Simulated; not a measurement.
# Si2Os2Th, a composed functional: a self-consistent calculation at fixed positions

Program: an electronic-structure code (development build), plane waves with its own PAW datasets. The cell is a crystal's, with a point defect. It was generated, and needn't be a real material.

## Input

Lengths are in Å, energies in eV and positions fractional. Keys for the starting density, mixing and convergence are left out.

```yaml
crystal:
  lattice:
    - [0.029869, 4.174012, -0.002592]
    - [4.056301, 0.029869, -0.08083]
    - [2.137715, 2.104976, -4.99729]
  atoms:
    - { symbol: Si, position: [0.365073, 0.354076, 0.247504] }
    - { symbol: Os, position: [0.629642, 0.634842, 0.750013] }
    - { symbol: Th, position: [0.017864, 0.991865, 0.000261] }
    - { symbol: Os, position: [0.751525, 0.264772, 0.500039] }
    - { symbol: Si, position: [0.235989, 0.770232, 0.521417] }
kpoints:
  mp_grid: { grid: [3, 3, 3], shift: [0, 0, 0] }
magnetization:
  spin_polarized: false
scf:
  occupations: { method: gaussian, width: 0.1381 }
hamiltonian:
  pseudopotentials: { kind: paw }
  xc: { preset: r2scan0, exx: 0.208 }
basis:
  ecutwfc: 500
```

## Result

The hybrid ran on the mesh above. Its free energy and density were then corrected to a 5×5×4 mesh, by adding the change that an r2SCAN run showed between the two meshes.

- Free energy: -37309.3144 eV per cell, -7461.8629 eV per atom (its zero depends on the PAW datasets)
- Valence electrons: 52
- k-points at the start of the run: 14
- Spin: not polarised

Electrons near each atom are the smooth valence density's integral over a sphere (radii in Å: Si 1.40, Os 1.40, Th 1.40). The spheres may overlap, only waves up to 11 Å⁻¹ are summed, and the values aren't ionic charges.

| Atom | Electrons |
|---|---|
| Si 1 | 4.04 |
| Os 2 | 15.57 |
| Th 3 | 8.56 |
| Os 4 | 15.41 |
| Si 5 | 3.96 |

Long-wave Fourier components of the smooth valence density, as its integral over the cell times exp(-iG·r), in electrons:

| h k l | d, Å | Re | Im |
|---|---|---|---|
| 0 0 1 | 4.953 | -7.65 | 10.7 |
| 1 0 1 | 3.847 | -3.92 | -16.6 |
| 1 0 0 | 3.845 | -2.95 | 15.5 |
| 0 1 1 | 3.804 | -3.68 | 3.35 |
| 0 1 0 | 3.701 | -3.71 | -2.12 |
| 1 1 1 | 2.929 | 3.54 | 0.32 |
| 1 -1 0 | 2.887 | 3.40 | -1.33 |
| 0 1 2 | 2.610 | 7.80 | -12.2 |
| 1 0 2 | 2.591 | 8.26 | 1.64 |
| 1 0 -1 | 2.588 | 8.43 | -2.48 |
| 1 1 2 | 2.554 | 11.4 | 5.79 |
| 1 -1 -1 | 2.524 | 10.6 | -6.43 |
| 0 1 -1 | 2.513 | 9.07 | 11.5 |
| 1 1 0 | 2.490 | 9.25 | -7.67 |

This state isn't known to be the ground state.
